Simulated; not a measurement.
# LuRb2O4Br, r2SCAN: a self-consistent calculation at fixed positions

Program: an electronic-structure code (development build), plane waves with its own PAW datasets. The cell is a known structure type with other elements put in, then strained and with its atoms displaced. It was generated, and needn't be a real material.

## Input

Lengths are in Å, energies in eV and positions fractional. Keys for the starting density, mixing and convergence are left out.

```yaml
crystal:
  lattice:
    - [4.013767, 0.015572, -0.046012]
    - [0.015572, 4.121405, -0.002528]
    - [-0.109257, -0.006003, 9.234443]
  atoms:
    - { symbol: Lu, position: [0.001603, 0.011312, 0.99393] }
    - { symbol: Rb, position: [0.497713, 0.497991, 0.729757] }
    - { symbol: Rb, position: [0.491987, 0.489733, 0.27498] }
    - { symbol: O, position: [0.503979, 0.996399, 0.851743] }
    - { symbol: O, position: [0.992903, 0.500621, 0.855447] }
    - { symbol: O, position: [0.503953, 0.007765, 0.143227] }
    - { symbol: O, position: [0.997931, 0.498154, 0.146528] }
    - { symbol: Br, position: [0.992081, 0.004757, 0.499753] }
kpoints:
  mp_grid: { grid: [5, 5, 2], shift: [0.0, 0.0, 0.5] }
magnetization:
  spin_polarized: false
scf:
  occupations: { method: fermi_dirac, width: 0.0568 }
  lower_state_search: "off"
hamiltonian:
  pseudopotentials: { kind: paw }
  xc: r2scan
basis:
  ecutwfc: 500
```

## Result

- Free energy: -26363.8877 eV per cell, -3295.4860 eV per atom (its zero depends on the PAW datasets)
- Energy extrapolated to zero smearing: -26363.8142 eV per cell
- Valence electrons: 74
- k-points at the start of the run: 25
- Spin: not polarised

Electrons near each atom are the smooth valence density's integral over a sphere (radii in Å: Lu 1.40, Rb 1.40, O 0.95, Br 1.40). The spheres may overlap, only waves up to 11 Å⁻¹ are summed, and the values aren't ionic charges.

| Atom | Electrons |
|---|---|
| Lu 1 | 22.68 |
| Rb 2 | 7.69 |
| Rb 3 | 7.66 |
| O 4 | 5.50 |
| O 5 | 5.50 |
| O 6 | 5.47 |
| O 7 | 5.46 |
| Br 8 | 5.97 |

Long-wave Fourier components of the smooth valence density, as its integral over the cell times exp(-iG·r), in electrons:

| h k l | d, Å | Re | Im |
|---|---|---|---|
| 0 0 1 | 9.233 | 29.2 | 1.00 |
| 0 0 2 | 4.616 | 7.89 | 1.90 |
| 0 1 0 | 4.121 | 12.7 | -2.16 |
| 1 0 0 | 4.013 | 12.6 | 0.21 |
| 0 1 -1 | 3.765 | 17.2 | -2.11 |
| 0 1 1 | 3.762 | 16.0 | -0.47 |
| 1 0 -1 | 3.712 | 16.9 | -0.56 |
| 1 0 1 | 3.649 | 16.2 | 0.55 |
| 0 0 3 | 3.078 | 1.22 | 1.59 |
| 0 1 -2 | 3.076 | 28.8 | -1.98 |
| 0 1 2 | 3.073 | 28.3 | -0.01 |
| 1 0 -2 | 3.064 | 28.6 | -1.08 |
| 1 0 2 | 2.994 | 27.9 | 1.29 |
| 1 1 0 | 2.886 | 9.93 | -0.70 |

This state isn't known to be the ground state.
